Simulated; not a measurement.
# Rh3B2Ho, PBE: a self-consistent calculation at fixed positions

Program: an electronic-structure code (development build), plane waves with its own PAW datasets. The cell is a known structure type with other elements put in, at an estimated volume. It was generated, and needn't be a real material.

## Input

Lengths are in Å, energies in eV and positions fractional. Keys for the starting density, mixing and convergence are left out.

```yaml
crystal:
  lattice:
    - [2.66138387, 4.60964936, 0.0]
    - [-2.66138387, 4.60964936, 0.0]
    - [0.0, 0.0, 3.00737827]
  atoms:
    - { symbol: Rh, position: [0.5, 0.5, 0.5] }
    - { symbol: Rh, position: [0.5, 0.0, 0.5] }
    - { symbol: Rh, position: [0.0, 0.5, 0.5] }
    - { symbol: B, position: [0.3333, 0.3334, 0.0] }
    - { symbol: B, position: [0.6666, 0.6667, 0.0] }
    - { symbol: Ho, position: [0.0, 0.0, 0.0] }
kpoints:
  mp_grid: { grid: [4, 4, 6], shift: [0.0, 0.0, 0.0] }
magnetization:
  spin_polarized: true
scf:
  occupations: { method: gaussian, width: 0.0104 }
hamiltonian:
  pseudopotentials: { kind: paw }
  xc: pbe
basis:
  ecutwfc: 420
```

## Result

- Free energy: -30843.5350 eV per cell, -5140.5892 eV per atom (its zero depends on the PAW datasets)
- Energy extrapolated to zero smearing: -30843.5350 eV per cell
- Valence electrons: 78
- k-points at the start of the run: 52 (the crystal's symmetry wasn't imposed)
- Spin: collinear
- Total spin moment of the cell: about 3.6 μB

Electrons near each atom are the smooth valence density's integral over a sphere (radii in Å: Rh 1.40, B 1.15, Ho 1.40). The spheres may overlap, only waves up to 11 Å⁻¹ are summed, and the values aren't ionic charges. The spin moments are the program's own, from other spheres that don't overlap.

| Atom | Electrons | Spin moment, μB |
|---|---|---|
| Rh 1 | 16.84 | -0.02 |
| Rh 2 | 16.84 | -0.01 |
| Rh 3 | 16.84 | -0.01 |
| B 4 | 3.22 | -0.02 |
| B 5 | 3.22 | -0.02 |
| Ho 6 | 19.01 | 3.70 |

Long-wave Fourier components of the smooth valence density, as its integral over the cell times exp(-iG·r), in electrons:

| h k l | d, Å | Re | Im |
|---|---|---|---|
| 0 1 0 | 4.610 | 0.97 | 0.00 |
| 1 0 0 | 4.610 | 0.97 | 0.00 |
| 1 1 0 | 4.610 | 0.97 | 0.00 |
| 0 0 1 | 3.007 | -15.9 | 0.00 |
| 1 -1 0 | 2.661 | 4.77 | 0.00 |
| 1 2 0 | 2.661 | 4.77 | 0.00 |
| 2 1 0 | 2.661 | 4.77 | 0.00 |
| 0 1 1 | 2.519 | 19.8 | 0.00 |
| 0 1 -1 | 2.519 | 19.8 | 0.00 |
| 1 0 1 | 2.519 | 19.8 | 0.00 |
| 1 0 -1 | 2.519 | 19.8 | 0.00 |
| 1 1 1 | 2.519 | 19.8 | 0.00 |
| 1 1 -1 | 2.519 | 19.8 | 0.00 |
| 0 2 0 | 2.305 | 34.3 | 0.00 |

This state isn't known to be the ground state. An open f shell has many self-consistent states, and a run often ends in a higher one.
